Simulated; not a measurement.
# WF6Sr2Er, r2SCAN: a self-consistent calculation at fixed positions

Program: an electronic-structure code (development build), plane waves with its own PAW datasets. The cell is a known structure type with other elements put in, at an estimated volume. It was generated, and needn't be a real material.

## Input

Lengths are in Å, energies in eV and positions fractional. Keys for the starting density, mixing and convergence are left out.

```yaml
crystal:
  lattice:
    - [0.0, 4.256838, 4.256838]
    - [4.256838, 0.0, 4.256838]
    - [4.256838, 4.256838, 0.0]
  atoms:
    - { symbol: W, position: [0.0, 0.0, 0.0] }
    - { symbol: F, position: [0.75, 0.25, 0.25] }
    - { symbol: F, position: [0.25, 0.75, 0.25] }
    - { symbol: F, position: [0.25, 0.75, 0.75] }
    - { symbol: F, position: [0.75, 0.25, 0.75] }
    - { symbol: F, position: [0.25, 0.25, 0.75] }
    - { symbol: F, position: [0.75, 0.75, 0.25] }
    - { symbol: Sr, position: [0.25, 0.25, 0.25] }
    - { symbol: Sr, position: [0.75, 0.75, 0.75] }
    - { symbol: Er, position: [0.5, 0.5, 0.5] }
kpoints:
  mp_grid: { grid: [4, 4, 4], shift: [0.0, 0.0, 0.0] }
magnetization:
  spin_polarized: false
scf:
  occupations: { method: gaussian, width: 0.1203 }
  lower_state_search: standard
hamiltonian:
  pseudopotentials: { kind: paw }
  xc: r2scan
basis:
  ecutwfc: 500
```

## Result

- Free energy: -34467.2735 eV per cell, -3446.7274 eV per atom (its zero depends on the PAW datasets)
- Energy extrapolated to zero smearing: -34467.1744 eV per cell
- Valence electrons: 98
- k-points at the start of the run: 36 (the crystal's symmetry wasn't imposed)
- Spin: not polarised

Electrons near each atom are the smooth valence density's integral over a sphere (radii in Å: W 1.40, F 0.96, Sr 1.40, Er 1.40). The spheres may overlap, only waves up to 11 Å⁻¹ are summed, and the values aren't ionic charges.

| Atom | Electrons |
|---|---|
| W 1 | 12.71 |
| F 2 | 6.79 |
| F 3 | 6.79 |
| F 4 | 6.79 |
| F 5 | 6.79 |
| F 6 | 6.79 |
| F 7 | 6.79 |
| Sr 8 | 7.98 |
| Sr 9 | 7.98 |
| Er 10 | 20.61 |

Long-wave Fourier components of the smooth valence density, as its integral over the cell times exp(-iG·r), in electrons:

| h k l | d, Å | Re | Im |
|---|---|---|---|
| 0 0 1 | 4.915 | -7.51 | 0.00 |
| 0 1 0 | 4.915 | -7.51 | 0.00 |
| 1 0 0 | 4.915 | -7.51 | 0.00 |
| 1 1 1 | 4.915 | -7.51 | 0.00 |
| 0 1 1 | 4.257 | 27.3 | 0.00 |
| 1 0 1 | 4.257 | 27.3 | 0.00 |
| 1 1 0 | 4.257 | 27.3 | 0.00 |
| 0 1 -1 | 3.010 | 20.5 | 0.00 |
| 1 0 -1 | 3.010 | 20.5 | 0.00 |
| 1 1 2 | 3.010 | 20.5 | 0.00 |
| 1 2 1 | 3.010 | 20.5 | 0.00 |
| 1 -1 0 | 3.010 | 20.5 | 0.00 |
| 2 1 1 | 3.010 | 20.5 | 0.00 |
| 0 1 2 | 2.567 | -7.05 | 0.00 |

This state isn't known to be the ground state.
